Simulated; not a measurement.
# Pt12Hf4, a composed functional: a self-consistent calculation at fixed positions

Program: an electronic-structure code (development build), plane waves with its own PAW datasets. The cell matches entry 1523507 of the Crystallography Open Database, at 1.028 times its volume per atom.

## Input

Lengths are in Å, energies in eV and positions fractional. Keys for the starting density, mixing and convergence are left out.

```yaml
crystal:
  lattice:
    - [5.687898, 0.0, 0.0]
    - [-2.843949, 4.925865, 0.0]
    - [0.0, 0.0, 9.29279]
  atoms:
    - { symbol: Pt, position: [0.5, 0.0, 0.0] }
    - { symbol: Pt, position: [0.5, 0.5, 0.5] }
    - { symbol: Pt, position: [0.0, 0.5, 0.0] }
    - { symbol: Pt, position: [0.5, 0.0, 0.5] }
    - { symbol: Pt, position: [0.5, 0.5, 0.0] }
    - { symbol: Pt, position: [0.0, 0.5, 0.5] }
    - { symbol: Hf, position: [0.3333, 0.6667, 0.25] }
    - { symbol: Hf, position: [0.6666, 0.3333, 0.75] }
    - { symbol: Hf, position: [0.0, 0.0, 0.0] }
    - { symbol: Hf, position: [0.0, 0.0, 0.5] }
    - { symbol: Pt, position: [0.833, 0.666, 0.25] }
    - { symbol: Pt, position: [0.167, 0.833, 0.75] }
    - { symbol: Pt, position: [0.334, 0.167, 0.25] }
    - { symbol: Pt, position: [0.167, 0.334, 0.75] }
    - { symbol: Pt, position: [0.833, 0.167, 0.25] }
    - { symbol: Pt, position: [0.666, 0.833, 0.75] }
kpoints:
  mp_grid: { grid: [4, 4, 2], shift: [0.0, 0.0, 0.5] }
magnetization:
  spin_polarized: false
scf:
  occupations: { method: fermi_dirac }
  lower_state_search: "off"
hamiltonian:
  pseudopotentials: { kind: paw }
  xc:
    exchange: { pbe: { weight: 1.0, kappa: 0.472, mu: 0.1016 } }
    correlation: lyp
basis:
  ecutwfc: 420
```

## Result

- Free energy: -209916.0105 eV per cell, -13119.7507 eV per atom (its zero depends on the PAW datasets)
- Energy extrapolated to zero smearing: -209915.9642 eV per cell
- Valence electrons: 320
- k-points at the start of the run: 7
- Spin: not polarised

Electrons near each atom are the smooth valence density's integral over a sphere (radii in Å: Pt 1.40, Hf 1.40). The spheres may overlap, only waves up to 11 Å⁻¹ are summed, and the values aren't ionic charges.

| Atom | Electrons |
|---|---|
| Pt 1 | 17.12 |
| Pt 2 | 17.12 |
| Pt 3 | 17.12 |
| Pt 4 | 17.12 |
| Pt 5 | 17.12 |
| Pt 6 | 17.12 |
| Hf 7 | 24.07 |
| Hf 8 | 24.07 |
| Hf 9 | 24.08 |
| Hf 10 | 24.08 |
| Pt 11 | 17.11 |
| Pt 12 | 17.11 |
| Pt 13 | 17.11 |
| Pt 14 | 17.11 |
| Pt 15 | 17.11 |
| Pt 16 | 17.11 |

Long-wave Fourier components of the smooth valence density, as its integral over the cell times exp(-iG·r), in electrons:

| h k l | d, Å | Re | Im |
|---|---|---|---|
| 0 1 0 | 4.926 | 7.01 | 0.00 |
| 1 0 0 | 4.926 | 7.00 | -0.01 |
| 1 -1 0 | 4.926 | 7.00 | -0.01 |
| 0 1 1 | 4.352 | 12.0 | 0.00 |
| 0 1 -1 | 4.352 | -12.0 | 0.00 |
| 1 0 1 | 4.352 | -12.0 | -0.01 |
| 1 0 -1 | 4.352 | 12.0 | 0.01 |
| 1 -1 1 | 4.352 | 12.0 | 0.01 |
| 1 -1 -1 | 4.352 | -12.0 | -0.01 |
| 0 1 2 | 3.380 | 20.1 | 0.00 |
| 0 1 -2 | 3.380 | 20.1 | 0.00 |
| 1 0 2 | 3.380 | 20.1 | 0.01 |
| 1 0 -2 | 3.380 | 20.1 | 0.01 |
| 1 -1 2 | 3.380 | 20.1 | 0.01 |

This state isn't known to be the ground state.
